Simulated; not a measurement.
# Sb2IrLi, r2SCAN: a self-consistent calculation at fixed positions

Program: an electronic-structure code (development build), plane waves with its own PAW datasets. The cell is a known structure type with other elements put in, then strained and with its atoms displaced. It was generated, and needn't be a real material.

## Input

Lengths are in Å, energies in eV and positions fractional. Keys for the starting density, mixing and convergence are left out.

```yaml
crystal:
  lattice:
    - [0.119231, 3.550421, 3.554367]
    - [3.455592, 0.044133, 3.629465]
    - [3.389367, 3.559294, 0.110358]
  atoms:
    - { symbol: Sb, position: [0.379643, 0.216422, 0.15895] }
    - { symbol: Sb, position: [0.759553, 0.752581, 0.713348] }
    - { symbol: Ir, position: [0.085826, 0.932723, 0.990483] }
    - { symbol: Li, position: [0.526521, 0.461221, 0.472619] }
kpoints:
  mp_grid: { grid: [5, 5, 5], shift: [0.0, 0.0, 0.5] }
magnetization:
  spin_polarized: false
scf:
  occupations: { method: fermi_dirac, width: 0.056 }
  lower_state_search: "off"
hamiltonian:
  pseudopotentials: { kind: paw }
  xc: r2scan
basis:
  ecutwfc: 500
```

## Result

- Free energy: -25152.1046 eV per cell, -6288.0261 eV per atom (its zero depends on the PAW datasets)
- Energy extrapolated to zero smearing: -25152.0967 eV per cell
- Valence electrons: 50
- k-points at the start of the run: 63
- Spin: not polarised

Electrons near each atom are the smooth valence density's integral over a sphere (radii in Å: Sb 1.40, Ir 1.40, Li 1.40). The spheres may overlap, only waves up to 11 Å⁻¹ are summed, and the values aren't ionic charges.

| Atom | Electrons |
|---|---|
| Sb 1 | 13.05 |
| Sb 2 | 13.08 |
| Ir 3 | 15.81 |
| Li 4 | 2.62 |

Long-wave Fourier components of the smooth valence density, as its integral over the cell times exp(-iG·r), in electrons:

| h k l | d, Å | Re | Im |
|---|---|---|---|
| 1 1 1 | 4.118 | 12.7 | -1.14 |
| 0 1 0 | 4.050 | 11.9 | 4.89 |
| 0 0 1 | 3.946 | 13.7 | 1.82 |
| 1 0 0 | 3.930 | 1.49 | -2.74 |
| 1 1 0 | 3.533 | -4.81 | 5.29 |
| 1 0 1 | 3.532 | -7.41 | -4.59 |
| 0 1 1 | 3.359 | -4.76 | -2.97 |
| 2 1 1 | 2.510 | 20.8 | -9.33 |
| 1 2 1 | 2.502 | 23.8 | 6.07 |
| 0 1 -1 | 2.486 | 23.2 | -1.41 |
| 1 1 2 | 2.453 | 22.4 | 7.16 |
| 1 -1 0 | 2.416 | 16.8 | -13.4 |
| 1 0 -1 | 2.372 | 15.8 | -13.7 |
| 2 2 1 | 2.162 | 0.59 | -0.40 |

This state isn't known to be the ground state.
